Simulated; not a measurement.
# Au4Pb2P4, r2SCAN: a self-consistent calculation at fixed positions

Program: an electronic-structure code (development build), plane waves with its own PAW datasets. The cell is disordered. It was generated, and needn't be a real material.

## Input

Lengths are in Å, energies in eV and positions fractional. Keys for the starting density, mixing and convergence are left out.

```yaml
crystal:
  lattice:
    - [7.527359, 0.175615, 0.753718]
    - [-0.512578, 5.355895, -0.329963]
    - [-0.456806, -0.244695, 5.222318]
  atoms:
    - { symbol: Au, position: [0.967124, 0.135864, 0.699092] }
    - { symbol: Au, position: [0.913571, 0.385638, 0.211152] }
    - { symbol: Au, position: [0.265622, 0.360959, 0.421747] }
    - { symbol: Au, position: [0.351073, 0.857515, 0.225938] }
    - { symbol: Pb, position: [0.629195, 0.593423, 0.547376] }
    - { symbol: Pb, position: [0.542434, 0.316009, 0.01527] }
    - { symbol: P, position: [0.140079, 0.584728, 0.867087] }
    - { symbol: P, position: [0.299971, 0.982283, 0.736339] }
    - { symbol: P, position: [0.660696, 0.083568, 0.425538] }
    - { symbol: P, position: [0.881749, 0.865913, 0.102795] }
kpoints:
  mp_grid: { grid: [3, 4, 4], shift: [0.0, 0.0, 0.5] }
magnetization:
  spin_polarized: false
scf:
  occupations: { method: fermi_dirac, width: 0.0138 }
  lower_state_search: "off"
hamiltonian:
  pseudopotentials: { kind: paw }
  xc: r2scan
basis:
  ecutwfc: 500
```

## Result

- Free energy: -79527.7927 eV per cell, -7952.7793 eV per atom (its zero depends on the PAW datasets)
- Energy extrapolated to zero smearing: -79527.7922 eV per cell
- Valence electrons: 124
- k-points at the start of the run: 24
- Spin: not polarised

Electrons near each atom are the smooth valence density's integral over a sphere (radii in Å: Au 1.40, Pb 1.40, P 1.39). The spheres may overlap, only waves up to 11 Å⁻¹ are summed, and the values aren't ionic charges.

| Atom | Electrons |
|---|---|
| Au 1 | 17.77 |
| Au 2 | 17.84 |
| Au 3 | 17.81 |
| Au 4 | 17.80 |
| Pb 5 | 12.03 |
| Pb 6 | 12.05 |
| P 7 | 4.22 |
| P 8 | 4.28 |
| P 9 | 4.43 |
| P 10 | 4.14 |

Long-wave Fourier components of the smooth valence density, as its integral over the cell times exp(-iG·r), in electrons:

| h k l | d, Å | Re | Im |
|---|---|---|---|
| 1 0 0 | 7.544 | 1.76 | -7.43 |
| 0 1 0 | 5.348 | -9.54 | -23.5 |
| 0 0 1 | 5.222 | -10.7 | -19.1 |
| 1 -1 0 | 4.530 | -2.52 | 10.8 |
| 1 0 1 | 4.301 | -9.25 | 15.5 |
| 1 0 -1 | 4.286 | 9.21 | -3.74 |
| 1 1 0 | 4.213 | 7.41 | -22.6 |
| 0 1 -1 | 3.935 | 1.27 | -9.07 |
| 2 0 0 | 3.772 | 5.35 | 19.2 |
| 1 -1 1 | 3.577 | -25.6 | 9.29 |
| 0 1 1 | 3.565 | 8.65 | 13.4 |
| 1 1 -1 | 3.407 | 14.7 | -8.73 |
| 1 -1 -1 | 3.286 | -16.2 | -40.9 |
| 2 -1 0 | 3.201 | 1.58 | 23.7 |

This state isn't known to be the ground state.
